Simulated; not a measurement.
# Ir2B2Li, r2SCAN0: a self-consistent calculation at fixed positions

Program: an electronic-structure code (development build), plane waves with its own PAW datasets. The cell is a known structure type with other elements put in, at an estimated volume. It was generated, and needn't be a real material.

## Input

Lengths are in Å, energies in eV and positions fractional. Keys for the starting density, mixing and convergence are left out.

```yaml
crystal:
  lattice:
    - [0.0, 3.399729, 0.0]
    - [3.399729, 0.0, 0.0]
    - [1.699864, 1.699864, -4.927663]
  atoms:
    - { symbol: Ir, position: [0.75, 0.25, 0.5] }
    - { symbol: Ir, position: [0.25, 0.75, 0.5] }
    - { symbol: B, position: [0.375, 0.375, 0.25] }
    - { symbol: B, position: [0.625, 0.625, 0.75] }
    - { symbol: Li, position: [0.0, 0.0, 0.0] }
kpoints:
  mp_grid: { grid: [3, 3, 2], shift: [0, 0, 0] }
magnetization:
  spin_polarized: false
scf:
  occupations: { method: gaussian, width: 0.0228 }
hamiltonian:
  pseudopotentials: { kind: paw }
  xc: r2scan0
basis:
  ecutwfc: 500
```

## Result

The hybrid ran on the mesh above. Its free energy and density were then corrected to a 6×6×4 mesh, by adding the change that an r2SCAN run showed between the two meshes.

- Free energy: -24406.8543 eV per cell, -4881.3709 eV per atom (its zero depends on the PAW datasets)
- Valence electrons: 43
- k-points at the start of the run: 8
- Spin: not polarised

Electrons near each atom are the smooth valence density's integral over a sphere (radii in Å: Ir 1.40, B 1.15, Li 1.40). The spheres may overlap, only waves up to 11 Å⁻¹ are summed, and the values aren't ionic charges.

| Atom | Electrons |
|---|---|
| Ir 1 | 17.17 |
| Ir 2 | 17.17 |
| B 3 | 3.21 |
| B 4 | 3.21 |
| Li 5 | 2.73 |

Long-wave Fourier components of the smooth valence density, as its integral over the cell times exp(-iG·r), in electrons:

| h k l | d, Å | Re | Im |
|---|---|---|---|
| 0 0 1 | 4.928 | -25.2 | 0.00 |
| 1 0 0 | 3.214 | -0.20 | 0.00 |
| 0 1 0 | 3.214 | -0.20 | 0.00 |
| 0 1 1 | 3.214 | -0.20 | 0.00 |
| 1 0 1 | 3.214 | -0.20 | 0.00 |
| 0 0 2 | 2.464 | 15.6 | 0.00 |
| 1 1 1 | 2.404 | -12.0 | 0.00 |
| 1 -1 0 | 2.404 | -12.0 | 0.00 |
| 0 1 2 | 2.362 | 2.85 | 0.00 |
| 1 0 2 | 2.362 | 2.85 | 0.00 |
| 1 0 -1 | 2.362 | 2.85 | 0.00 |
| 0 1 -1 | 2.362 | 2.85 | 0.00 |
| 1 1 0 | 2.161 | 14.5 | 0.00 |
| 1 1 2 | 2.161 | 14.5 | 0.00 |

This state isn't known to be the ground state.
